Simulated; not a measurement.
# O6NiMoSr2, PBE: a self-consistent calculation at fixed positions

Program: an electronic-structure code (development build), plane waves with its own PAW datasets. The cell is a slab in vacuum. It was generated, and needn't be a real material.

## Input

Lengths are in Å, energies in eV and positions fractional. Keys for the starting density, mixing and convergence are left out.

```yaml
crystal:
  lattice:
    - [5.527203, 0.0, 0.0]
    - [2.756313, 4.825865, 0.0]
    - [0.0, 0.0, 14.239877]
  atoms:
    - { symbol: O, position: [0.030911, 0.550216, 0.204] }
    - { symbol: O, position: [0.700032, 0.209866, 0.040725] }
    - { symbol: Ni, position: [0.206045, 0.188501, 0.281288] }
    - { symbol: Mo, position: [0.871483, 0.866563, 0.123066] }
    - { symbol: Sr, position: [0.203994, 0.205169, 0.039546] }
    - { symbol: Sr, position: [0.559068, 0.534102, 0.197052] }
    - { symbol: O, position: [0.05824, 0.003955, 0.182108] }
    - { symbol: O, position: [0.558716, 0.040828, 0.210407] }
    - { symbol: O, position: [0.668379, 0.736477, 0.051889] }
    - { symbol: O, position: [0.193943, 0.688668, 0.037549] }
kpoints:
  mp_grid: { grid: [4, 4, 1], shift: [0.0, 0.0, 0.0] }
magnetization:
  spin_polarized: false
scf:
  occupations: { method: fermi_dirac }
  lower_state_search: "off"
hamiltonian:
  pseudopotentials: { kind: paw }
  xc: pbe
basis:
  ecutwfc: 420
```

## Result

- Free energy: -21290.0822 eV per cell, -2129.0082 eV per atom (its zero depends on the PAW datasets)
- Energy extrapolated to zero smearing: -21289.9199 eV per cell
- Valence electrons: 88
- k-points at the start of the run: 10
- Spin: not polarised

Electrons near each atom are the smooth valence density's integral over a sphere (radii in Å: O 0.95, Ni 1.38, Mo 1.40, Sr 1.40). The spheres may overlap, only waves up to 11 Å⁻¹ are summed, and the values aren't ionic charges.

| Atom | Electrons |
|---|---|
| O 1 | 5.68 |
| O 2 | 5.54 |
| Ni 3 | 17.32 |
| Mo 4 | 13.90 |
| Sr 5 | 7.98 |
| Sr 6 | 8.02 |
| O 7 | 5.79 |
| O 8 | 5.66 |
| O 9 | 5.64 |
| O 10 | 5.56 |

Long-wave Fourier components of the smooth valence density, as its integral over the cell times exp(-iG·r), in electrons:

| h k l | d, Å | Re | Im |
|---|---|---|---|
| 0 0 1 | 14.240 | 41.5 | -59.8 |
| 0 0 2 | 7.120 | -13.4 | -34.2 |
| 0 1 0 | 4.826 | 12.5 | -6.46 |
| 1 0 0 | 4.800 | 9.91 | -7.77 |
| 1 1 0 | 4.793 | -13.2 | 0.69 |
| 0 0 3 | 4.747 | -0.98 | 1.80 |
| 0 1 1 | 4.571 | -3.18 | -2.09 |
| 0 1 -1 | 4.571 | 11.7 | 17.2 |
| 1 0 1 | 4.548 | -4.19 | -0.89 |
| 1 0 -1 | 4.548 | 12.1 | 14.4 |
| 1 1 1 | 4.543 | -0.23 | 21.0 |
| 1 1 -1 | 4.543 | 4.43 | -3.84 |
| 0 1 2 | 3.995 | 9.62 | 6.55 |
| 0 1 -2 | 3.995 | -16.9 | 15.1 |

This state isn't known to be the ground state.
